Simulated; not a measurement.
# O8Nb2Sb2, a composed functional: a self-consistent calculation at fixed positions

Program: an electronic-structure code (development build), plane waves with its own PAW datasets. The cell is a known structure type with other elements put in, at an estimated volume. It was generated, and needn't be a real material.

## Input

Lengths are in Å, energies in eV and positions fractional. Keys for the starting density, mixing and convergence are left out.

```yaml
crystal:
  lattice:
    - [0.0, 4.009138, 0.0]
    - [6.692294, -2.004569, 0.0]
    - [2.149431, 0.0, -6.654772]
  atoms:
    - { symbol: O, position: [0.11344, 0.27468, 0.4853] }
    - { symbol: O, position: [0.83876, 0.72532, 0.5147] }
    - { symbol: O, position: [0.25313, 0.51886, 0.8539] }
    - { symbol: O, position: [0.73427, 0.48114, 0.1461] }
    - { symbol: Nb, position: [0.10317, 0.20634, 0.76946] }
    - { symbol: Nb, position: [0.89683, 0.79366, 0.23054] }
    - { symbol: O, position: [0.37116, 0.72492, 0.201] }
    - { symbol: O, position: [0.64624, 0.27508, 0.799] }
    - { symbol: O, position: [0.08013, 0.10966, 0.1391] }
    - { symbol: O, position: [0.97047, 0.89034, 0.8609] }
    - { symbol: Sb, position: [0.20479, 0.39422, 0.18645] }
    - { symbol: Sb, position: [0.81057, 0.60578, 0.81355] }
kpoints:
  mp_grid: { grid: [5, 3, 3], shift: [0.0, 0.0, 0.5] }
magnetization:
  spin_polarized: false
scf:
  occupations: { method: gaussian, width: 0.056 }
  lower_state_search: "off"
hamiltonian:
  pseudopotentials: { kind: paw }
  xc:
    exchange: { pbe: { weight: 1.0, kappa: 0.489, mu: 0.1827 } }
    correlation: pbe
basis:
  ecutwfc: 420
```

## Result

- Free energy: -26439.6566 eV per cell, -2203.3047 eV per atom (its zero depends on the PAW datasets)
- Energy extrapolated to zero smearing: -26439.6546 eV per cell
- Valence electrons: 104
- k-points at the start of the run: 23
- Spin: not polarised

Electrons near each atom are the smooth valence density's integral over a sphere (radii in Å: O 0.95, Nb 1.40, Sb 1.40). The spheres may overlap, only waves up to 11 Å⁻¹ are summed, and the values aren't ionic charges.

| Atom | Electrons |
|---|---|
| O 1 | 5.72 |
| O 2 | 5.72 |
| O 3 | 5.76 |
| O 4 | 5.76 |
| Nb 5 | 11.53 |
| Nb 6 | 11.53 |
| O 7 | 5.68 |
| O 8 | 5.68 |
| O 9 | 5.69 |
| O 10 | 5.69 |
| Sb 11 | 13.53 |
| Sb 12 | 13.53 |

Long-wave Fourier components of the smooth valence density, as the integral over the cell of the density times exp(-iG·r), in electrons:

| h k l | d, Å | Re | Im |
|---|---|---|---|
| 0 0 1 | 6.655 | 19.1 | 0.00 |
| 0 1 0 | 6.368 | -20.3 | 0.00 |
| 0 1 1 | 5.527 | 1.71 | 0.00 |
| 0 1 -1 | 4.024 | -13.0 | 0.00 |
| 1 0 0 | 3.824 | 28.5 | -0.48 |
| 1 -1 0 | 3.824 | 28.5 | -0.49 |
| 1 0 1 | 3.456 | -9.12 | -0.12 |
| 1 -1 -1 | 3.456 | -9.12 | -0.12 |
| 0 1 2 | 3.411 | 2.62 | 0.00 |
| 0 0 2 | 3.327 | -29.8 | 0.00 |
| 0 2 1 | 3.293 | 29.7 | 0.00 |
| 1 0 -1 | 3.191 | 11.0 | -3.54 |
| 1 -1 1 | 3.191 | 11.0 | -3.54 |
| 0 2 0 | 3.184 | -14.4 | 0.00 |

This state isn't known to be the ground state.
